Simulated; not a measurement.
# Ca4Si4Zn4, a composed functional: a self-consistent calculation at fixed positions

Program: an electronic-structure code (development build), plane waves with its own PAW datasets. The cell is a known structure type with other elements put in, then strained and with its atoms displaced. It was generated, and needn't be a real material.

## Input

Lengths are in Å, energies in eV and positions fractional. Keys for the starting density, mixing and convergence are left out.

```yaml
crystal:
  lattice:
    - [7.555276, 0.036297, -0.010283]
    - [0.021512, 4.371185, 0.00612]
    - [-0.011459, 0.011507, 8.321732]
  atoms:
    - { symbol: Ca, position: [0.012562, 0.235731, 0.683272] }
    - { symbol: Ca, position: [0.48151, 0.766685, 0.175671] }
    - { symbol: Ca, position: [0.519137, 0.234426, 0.829984] }
    - { symbol: Ca, position: [0.989106, 0.750765, 0.318296] }
    - { symbol: Si, position: [0.270144, 0.251629, 0.389336] }
    - { symbol: Si, position: [0.224697, 0.762717, 0.880624] }
    - { symbol: Si, position: [0.764386, 0.245672, 0.119033] }
    - { symbol: Si, position: [0.747681, 0.743732, 0.612111] }
    - { symbol: Zn, position: [0.143811, 0.252383, 0.067232] }
    - { symbol: Zn, position: [0.355056, 0.749584, 0.553957] }
    - { symbol: Zn, position: [0.645531, 0.243556, 0.42929] }
    - { symbol: Zn, position: [0.863393, 0.764213, 0.945947] }
kpoints:
  mp_grid: { grid: [3, 4, 2], shift: [0.5, 0.5, 0.5] }
magnetization:
  spin_polarized: false
scf:
  occupations: { method: fermi_dirac }
  lower_state_search: "off"
hamiltonian:
  pseudopotentials: { kind: paw }
  xc: { exchange: { b88: 0.86, rpbe: 0.14 }, correlation: pbe }
basis:
  ecutwfc: 420
```

## Result

- Free energy: -23155.7062 eV per cell, -1929.6422 eV per atom (its zero depends on the PAW datasets)
- Energy extrapolated to zero smearing: -23155.6700 eV per cell
- Valence electrons: 104
- k-points at the start of the run: 12
- Spin: not polarised

Electrons near each atom are the smooth valence density's integral over a sphere (radii in Å: Ca 1.40, Si 1.40, Zn 1.40). The spheres may overlap, only waves up to 11 Å⁻¹ are summed, and the values aren't ionic charges.

| Atom | Electrons |
|---|---|
| Ca 1 | 8.43 |
| Ca 2 | 8.41 |
| Ca 3 | 8.39 |
| Ca 4 | 8.43 |
| Si 5 | 3.13 |
| Si 6 | 3.10 |
| Si 7 | 3.14 |
| Si 8 | 3.07 |
| Zn 9 | 11.09 |
| Zn 10 | 11.09 |
| Zn 11 | 11.08 |
| Zn 12 | 11.11 |

Long-wave Fourier components of the smooth valence density, as the integral over the cell of the density times exp(-iG·r), in electrons:

| h k l | d, Å | Re | Im |
|---|---|---|---|
| 0 0 1 | 8.322 | 0.84 | -2.05 |
| 1 0 0 | 7.555 | 1.00 | -0.28 |
| 1 0 -1 | 5.601 | 11.4 | -0.40 |
| 1 0 1 | 5.586 | 11.2 | 1.12 |
| 0 1 0 | 4.371 | 3.41 | -0.01 |
| 0 0 2 | 4.161 | 11.8 | 0.63 |
| 0 1 1 | 3.874 | 5.53 | 0.26 |
| 0 1 -1 | 3.865 | -3.63 | -1.09 |
| 1 1 0 | 3.800 | 0.53 | 1.52 |
| 2 0 0 | 3.777 | 10.4 | 0.15 |
| 1 -1 0 | 3.768 | -1.39 | 0.23 |
| 1 0 -2 | 3.649 | 14.4 | 1.17 |
| 1 0 2 | 3.640 | -15.9 | -1.95 |
| 1 1 1 | 3.458 | -20.4 | 1.88 |

This state isn't known to be the ground state.
